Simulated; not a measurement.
# CuSbLi2, PBE: a self-consistent calculation at fixed positions

Program: an electronic-structure code (development build), plane waves with its own PAW datasets. The cell is a known structure type with other elements put in, at an estimated volume. It was generated, and needn't be a real material.

## Input

Lengths are in Å, energies in eV and positions fractional. Keys for the starting density, mixing and convergence are left out.

```yaml
crystal:
  lattice:
    - [0.0, 3.233684, 3.233684]
    - [3.233684, 0.0, 3.233684]
    - [3.233684, 3.233684, 0.0]
  atoms:
    - { symbol: Cu, position: [0.75, 0.75, 0.75] }
    - { symbol: Sb, position: [0.0, 0.0, 0.0] }
    - { symbol: Li, position: [0.5, 0.5, 0.5] }
    - { symbol: Li, position: [0.25, 0.25, 0.25] }
kpoints:
  mp_grid: { grid: [5, 5, 5], shift: [0.0, 0.0, 0.0] }
magnetization:
  spin_polarized: false
scf:
  occupations: { method: fermi_dirac, width: 0.014 }
  lower_state_search: "off"
hamiltonian:
  pseudopotentials: { kind: paw }
  xc: pbe
basis:
  ecutwfc: 420
```

## Result

- Free energy: -13520.6657 eV per cell, -3380.1664 eV per atom (its zero depends on the PAW datasets)
- Energy extrapolated to zero smearing: -13520.6657 eV per cell
- Valence electrons: 40
- k-points at the start of the run: 10
- Spin: not polarised

Electrons near each atom are the smooth valence density's integral over a sphere (radii in Å: Cu 1.40, Sb 1.40, Li 1.40). The spheres may overlap, only waves up to 11 Å⁻¹ are summed, and the values aren't ionic charges.

| Atom | Electrons |
|---|---|
| Cu 1 | 18.32 |
| Sb 2 | 13.21 |
| Li 3 | 2.63 |
| Li 4 | 2.80 |

Long-wave Fourier components of the smooth valence density, as its integral over the cell times exp(-iG·r), in electrons:

| h k l | d, Å | Re | Im |
|---|---|---|---|
| 0 0 1 | 3.734 | 8.41 | 13.8 |
| 0 1 0 | 3.734 | 8.41 | 13.8 |
| 1 0 0 | 3.734 | 8.41 | 13.8 |
| 1 1 1 | 3.734 | 8.41 | -13.8 |
| 0 1 1 | 3.234 | -5.61 | 0.00 |
| 1 0 1 | 3.234 | -5.61 | 0.00 |
| 1 1 0 | 3.234 | -5.61 | 0.00 |
| 0 1 -1 | 2.287 | 22.5 | 0.00 |
| 1 0 -1 | 2.287 | 22.5 | 0.00 |
| 1 1 2 | 2.287 | 22.5 | 0.00 |
| 1 2 1 | 2.287 | 22.5 | 0.00 |
| 1 -1 0 | 2.287 | 22.5 | 0.00 |
| 2 1 1 | 2.287 | 22.5 | 0.00 |
| 0 1 2 | 1.950 | 4.15 | -9.67 |

This state isn't known to be the ground state.
